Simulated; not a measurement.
# Mg2Mo2N4, PBE +U with spin-orbit coupling: a self-consistent calculation at fixed positions

Program: an electronic-structure code (development build), plane waves with its own PAW datasets. The cell is strained, with displaced atoms. It was generated, and needn't be a real material.

## Input

Lengths are in Å, energies in eV and positions fractional. Keys for the starting density, mixing and convergence are left out.

```yaml
crystal:
  lattice:
    - [2.969579, 0.026389, -0.02751]
    - [-1.461931, 2.598624, 0.094391]
    - [-0.099709, 0.337481, 10.333646]
  atoms:
    - { symbol: Mg, position: [0.005232, 0.01226, 0.001615] }
    - { symbol: Mg, position: [0.982343, 0.00102, 0.500338] }
    - { symbol: Mo, position: [0.323891, 0.636975, 0.749959], spin: 2, spin_axis: [-0.00964, 0.03264, 0.99942] }
    - { symbol: Mo, position: [0.69759, 0.347062, 0.248775], spin: 2, spin_axis: [-0.00964, 0.03264, 0.99942] }
    - { symbol: "N", position: [0.341394, 0.670593, 0.138043] }
    - { symbol: "N", position: [0.639109, 0.304658, 0.632206] }
    - { symbol: "N", position: [0.34252, 0.654203, 0.359417] }
    - { symbol: "N", position: [0.676931, 0.335013, 0.862353] }
kpoints:
  mp_grid: { grid: [7, 7, 2], shift: [0.5, 0.0, 0.5] }
magnetization:
  noncollinear: true
  spin_orbit: true
scf:
  occupations: { method: fermi_dirac, width: 0.0278 }
hamiltonian:
  pseudopotentials: { kind: paw_fr }
  xc: pbe
  hubbard:
    projectors: all-electron-ortho-atomic
    sites: [{ species: Mo, l: d, u_eff: 2.02 }]
basis:
  ecutwfc: 420
```

## Result

- Free energy: -15298.9649 eV per cell, -1912.3706 eV per atom (its zero depends on the PAW datasets)
- Energy extrapolated to zero smearing: -15298.9637 eV per cell
- Valence electrons: 68
- k-points at the start of the run: 98
- Spin: spinor wavefunctions, with every site's spin moment under 0.01 μB

Electrons near each atom are the smooth valence density's integral over a sphere (radii in Å: Mg 1.40, Mo 1.40, N 1.02). The spheres may overlap, only waves up to 11 Å⁻¹ are summed, and the values aren't ionic charges.

| Atom | Electrons |
|---|---|
| Mg 1 | 9.46 |
| Mg 2 | 9.47 |
| Mo 3 | 13.30 |
| Mo 4 | 13.41 |
| N 5 | 5.09 |
| N 6 | 5.04 |
| N 7 | 5.07 |
| N 8 | 5.08 |

Eigenvalues of the Hubbard occupation matrices (spin and orbital together):

- Mo 3 4d: 0.39 0.39 0.40 0.40 0.47 0.47 0.50 0.50 0.64 0.64
- Mo 4 4d: 0.39 0.39 0.41 0.41 0.47 0.47 0.49 0.49 0.65 0.66

Long-wave Fourier components of the smooth valence density, as the integral over the cell of the density times exp(-iG·r), in electrons:

| h k l | d, Å | Re | Im |
|---|---|---|---|
| 0 0 1 | 10.317 | 0.03 | -0.26 |
| 0 0 2 | 5.158 | -7.70 | -0.46 |
| 0 0 3 | 3.439 | -0.33 | 0.34 |
| 0 1 0 | 2.607 | -0.51 | -1.29 |
| 1 0 0 | 2.601 | 1.58 | 0.83 |
| 0 0 4 | 2.579 | 14.7 | -0.70 |
| 0 1 1 | 2.567 | -2.40 | -0.18 |
| 1 -1 0 | 2.560 | 1.20 | 2.12 |
| 1 0 1 | 2.531 | 4.59 | -1.49 |
| 1 0 -1 | 2.513 | -3.67 | 0.00 |
| 1 -1 -1 | 2.513 | 2.80 | -1.32 |
| 0 1 -1 | 2.491 | 1.91 | -0.09 |
| 1 -1 1 | 2.457 | -3.19 | 0.36 |
| 0 1 2 | 2.389 | 20.5 | -1.21 |

This state isn't known to be the ground state.
